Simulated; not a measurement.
# S8Au4Cl2Ge2, a composed functional: a self-consistent calculation at fixed positions

Program: an electronic-structure code (development build), plane waves with its own PAW datasets. The cell is a known structure type with other elements put in, at an estimated volume. It was generated, and needn't be a real material.

## Input

Lengths are in Å, energies in eV and positions fractional. Keys for the starting density, mixing and convergence are left out.

```yaml
crystal:
  lattice:
    - [7.952356, 0.0, 0.0]
    - [0.0, 6.776871, 0.0]
    - [0.0, 0.0, 6.512206]
  atoms:
    - { symbol: S, position: [0.226, 0.344, 0.359] }
    - { symbol: S, position: [0.274, 0.656, 0.859] }
    - { symbol: S, position: [0.774, 0.344, 0.359] }
    - { symbol: S, position: [0.726, 0.656, 0.859] }
    - { symbol: S, position: [0.0, 0.199, 0.838] }
    - { symbol: S, position: [0.5, 0.801, 0.338] }
    - { symbol: Au, position: [0.252, 0.324, 0.0] }
    - { symbol: Au, position: [0.248, 0.676, 0.5] }
    - { symbol: Au, position: [0.748, 0.324, 0.0] }
    - { symbol: Au, position: [0.752, 0.676, 0.5] }
    - { symbol: S, position: [0.0, 0.851, 0.394] }
    - { symbol: S, position: [0.5, 0.149, 0.894] }
    - { symbol: Cl, position: [0.0, 0.848, 0.995] }
    - { symbol: Cl, position: [0.5, 0.152, 0.495] }
    - { symbol: Ge, position: [0.0, 0.179, 0.49] }
    - { symbol: Ge, position: [0.5, 0.821, 0.99] }
kpoints:
  mp_grid: { grid: [3, 3, 3], shift: [0.0, 0.5, 0.5] }
magnetization:
  spin_polarized: false
scf:
  occupations: { method: fermi_dirac }
  lower_state_search: "off"
hamiltonian:
  pseudopotentials: { kind: paw }
  xc: { exchange: r2scan, correlation: pbe }
basis:
  ecutwfc: 500
```

## Result

- Free energy: -70661.4441 eV per cell, -4416.3403 eV per atom (its zero depends on the PAW datasets)
- Energy extrapolated to zero smearing: -70661.2532 eV per cell
- Valence electrons: 166
- k-points at the start of the run: 8
- Spin: not polarised

Electrons near each atom are the smooth valence density's integral over a sphere (radii in Å: S 1.32, Au 1.40, Cl 1.28, Ge 1.40). The spheres may overlap, only waves up to 11 Å⁻¹ are summed, and the values aren't ionic charges.

| Atom | Electrons |
|---|---|
| S 1 | 5.42 |
| S 2 | 5.42 |
| S 3 | 5.42 |
| S 4 | 5.42 |
| S 5 | 5.43 |
| S 6 | 5.43 |
| Au 7 | 17.96 |
| Au 8 | 17.96 |
| Au 9 | 17.96 |
| Au 10 | 17.96 |
| S 11 | 5.38 |
| S 12 | 5.38 |
| Cl 13 | 6.13 |
| Cl 14 | 6.13 |
| Ge 15 | 13.13 |
| Ge 16 | 13.13 |

Long-wave Fourier components of the smooth valence density, as its integral over the cell times exp(-iG·r), in electrons:

| h k l | d, Å | Re | Im |
|---|---|---|---|
| 0 1 0 | 6.777 | -14.8 | 0.00 |
| 1 1 0 | 5.158 | 0.00 | -15.2 |
| 1 -1 0 | 5.158 | 0.00 | 15.2 |
| 1 0 1 | 5.038 | -17.4 | -1.12 |
| 1 0 -1 | 5.038 | -17.4 | 1.12 |
| 0 1 1 | 4.696 | -1.44 | -26.0 |
| 0 1 -1 | 4.696 | 1.44 | -26.0 |
| 1 1 1 | 4.043 | -5.04 | -0.09 |
| 1 1 -1 | 4.043 | -5.04 | 0.09 |
| 1 -1 1 | 4.043 | -5.04 | -0.09 |
| 1 -1 -1 | 4.043 | -5.04 | 0.09 |
| 2 0 0 | 3.976 | -24.9 | 0.00 |
| 2 1 0 | 3.429 | 49.1 | 0.00 |
| 2 -1 0 | 3.429 | 49.1 | 0.00 |

This state isn't known to be the ground state.
